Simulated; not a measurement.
# Ag2Hg2As2S6, r2SCAN: a self-consistent calculation at fixed positions

Program: an electronic-structure code (development build), plane waves with its own PAW datasets. The cell is strained, with displaced atoms. It was generated, and needn't be a real material.

## Input

Lengths are in Å, energies in eV and positions fractional. Keys for the starting density, mixing and convergence are left out.

```yaml
crystal:
  lattice:
    - [-7.631653, 0.136025, 0.042993]
    - [-1.311255, -5.468533, 2.986825]
    - [-1.509785, 5.452777, 2.864003]
  atoms:
    - { symbol: Ag, position: [0.747821, 0.037987, 0.067073] }
    - { symbol: Ag, position: [0.190102, 0.084391, 0.021353] }
    - { symbol: Hg, position: [0.21737, 0.697919, 0.307746] }
    - { symbol: Hg, position: [0.715419, 0.347169, 0.695095] }
    - { symbol: As, position: [0.734903, 0.615931, 0.344267] }
    - { symbol: As, position: [0.248033, 0.404305, 0.662485] }
    - { symbol: S, position: [0.573179, 0.452735, 0.472863] }
    - { symbol: S, position: [0.07733, 0.484711, 0.436068] }
    - { symbol: S, position: [0.001074, 0.17667, 0.731483] }
    - { symbol: S, position: [0.516786, 0.728402, 0.199871] }
    - { symbol: S, position: [0.583962, 0.025208, 0.794751] }
    - { symbol: S, position: [0.060377, 0.775495, 0.055339] }
kpoints:
  mp_grid: { grid: [3, 4, 4], shift: [0.0, 0.0, 0.0] }
magnetization:
  spin_polarized: false
scf:
  occupations: { method: fermi_dirac }
  lower_state_search: "off"
hamiltonian:
  pseudopotentials: { kind: paw }
  xc: r2scan
basis:
  ecutwfc: 500
```

## Result

- Free energy: -58026.5698 eV per cell, -4835.5475 eV per atom (its zero depends on the PAW datasets)
- Energy extrapolated to zero smearing: -58026.5696 eV per cell
- Valence electrons: 144
- k-points at the start of the run: 26
- Spin: not polarised

Electrons near each atom are the smooth valence density's integral over a sphere (radii in Å: Ag 1.40, Hg 1.40, As 1.40, S 1.32). The spheres may overlap, only waves up to 11 Å⁻¹ are summed, and the values aren't ionic charges.

| Atom | Electrons |
|---|---|
| Ag 1 | 18.14 |
| Ag 2 | 18.08 |
| Hg 3 | 19.00 |
| Hg 4 | 18.82 |
| As 5 | 14.35 |
| As 6 | 13.95 |
| S 7 | 5.88 |
| S 8 | 5.62 |
| S 9 | 5.35 |
| S 10 | 5.53 |
| S 11 | 5.32 |
| S 12 | 5.52 |

Long-wave Fourier components of the smooth valence density, as the integral over the cell of the density times exp(-iG·r), in electrons:

| h k l | d, Å | Re | Im |
|---|---|---|---|
| 1 0 0 | 6.851 | 5.11 | 2.21 |
| 0 1 -1 | 5.457 | 5.93 | -1.92 |
| 1 0 1 | 5.222 | -0.02 | -4.53 |
| 0 1 0 | 5.194 | -7.13 | -6.31 |
| 1 1 0 | 5.164 | 17.3 | 1.09 |
| 0 0 1 | 5.097 | 3.54 | -7.89 |
| 1 -1 1 | 4.359 | 7.68 | 6.22 |
| 1 1 -1 | 4.183 | -0.62 | 1.76 |
| 2 0 1 | 3.593 | -5.44 | 4.08 |
| 1 -1 0 | 3.552 | -3.79 | 1.60 |
| 2 1 0 | 3.524 | 3.46 | 7.64 |
| 1 0 -1 | 3.472 | 11.7 | 2.34 |
| 2 0 0 | 3.425 | -56.2 | -34.2 |
| 1 1 1 | 3.247 | -1.02 | -0.96 |

This state isn't known to be the ground state.
